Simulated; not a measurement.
# Al2PbSe4S, a composed functional: a self-consistent calculation at fixed positions

Program: an electronic-structure code (development build), plane waves with its own PAW datasets. The cell is a crystal's, with a point defect. It was generated, and needn't be a real material.

## Input

Lengths are in Å, energies in eV and positions fractional. Keys for the starting density, mixing and convergence are left out.

```yaml
crystal:
  lattice:
    - [-0.017145, 5.914095, 0.023129]
    - [5.879817, -0.017145, 0.003845]
    - [2.927718, 2.926716, -5.512587]
  atoms:
    - { symbol: Al, position: [0.738062, 0.21635, 0.50772] }
    - { symbol: Pb, position: [0.015847, 0.024753, 0.984259] }
    - { symbol: Se, position: [0.351123, 0.394824, 0.808366] }
    - { symbol: Se, position: [0.595627, 0.108611, 0.266849] }
    - { symbol: Se, position: [0.864967, 0.843278, 0.741984] }
    - { symbol: Se, position: [0.13077, 0.595955, 0.307462] }
    - { symbol: Al, position: [0.48387, 0.468773, 0.03383] }
    - { symbol: S, position: [0.249728, 0.254163, 0.528811] }
kpoints:
  mp_grid: { grid: [2, 2, 2], shift: [0, 0, 0] }
magnetization:
  spin_polarized: false
scf:
  occupations: { method: fermi_dirac }
hamiltonian:
  pseudopotentials: { kind: paw }
  xc: { preset: r2scan0, exx: 0.328 }
total_charge: -1
basis:
  ecutwfc: 500
```

## Result

The hybrid ran on the mesh above. Its free energy and density were then corrected to a 4×4×3 mesh, by adding the change that an r2SCAN run showed between the two meshes.

- Free energy: -35803.2036 eV per cell, -4475.4005 eV per atom (its zero depends on the PAW datasets)
- Valence electrons: 91
- k-points at the start of the run: 8
- Spin: not polarised

Electrons near each atom are the smooth valence density's integral over a sphere (radii in Å: Al 1.40, Pb 1.40, Se 1.40, S 1.32). The spheres may overlap, only waves up to 11 Å⁻¹ are summed, and the values aren't ionic charges.

| Atom | Electrons |
|---|---|
| Al 1 | 1.96 |
| Pb 2 | 12.34 |
| Se 3 | 15.42 |
| Se 4 | 15.28 |
| Se 5 | 15.19 |
| Se 6 | 15.16 |
| Al 7 | 2.46 |
| S 8 | 5.68 |

Long-wave Fourier components of the smooth valence density, as its integral over the cell times exp(-iG·r), in electrons:

| h k l | d, Å | Re | Im |
|---|---|---|---|
| 0 0 1 | 5.526 | 4.48 | 1.88 |
| 1 0 0 | 5.231 | 8.11 | -7.36 |
| 1 0 1 | 5.197 | 3.03 | 5.30 |
| 0 1 0 | 5.194 | 5.52 | -5.91 |
| 0 1 1 | 5.188 | 3.60 | -2.69 |
| 1 -1 0 | 4.182 | 13.7 | 4.17 |
| 1 1 1 | 4.157 | 14.3 | -2.48 |
| 1 -1 -1 | 3.342 | 15.2 | -44.8 |
| 1 1 0 | 3.333 | -2.10 | 44.0 |
| 1 -1 1 | 3.327 | 15.0 | 46.1 |
| 1 1 2 | 3.312 | -2.18 | -40.1 |
| 1 0 -1 | 3.138 | 3.57 | -4.03 |
| 0 1 -1 | 3.124 | 9.41 | -1.22 |
| 0 1 2 | 3.120 | 7.97 | -15.5 |

This state isn't known to be the ground state.
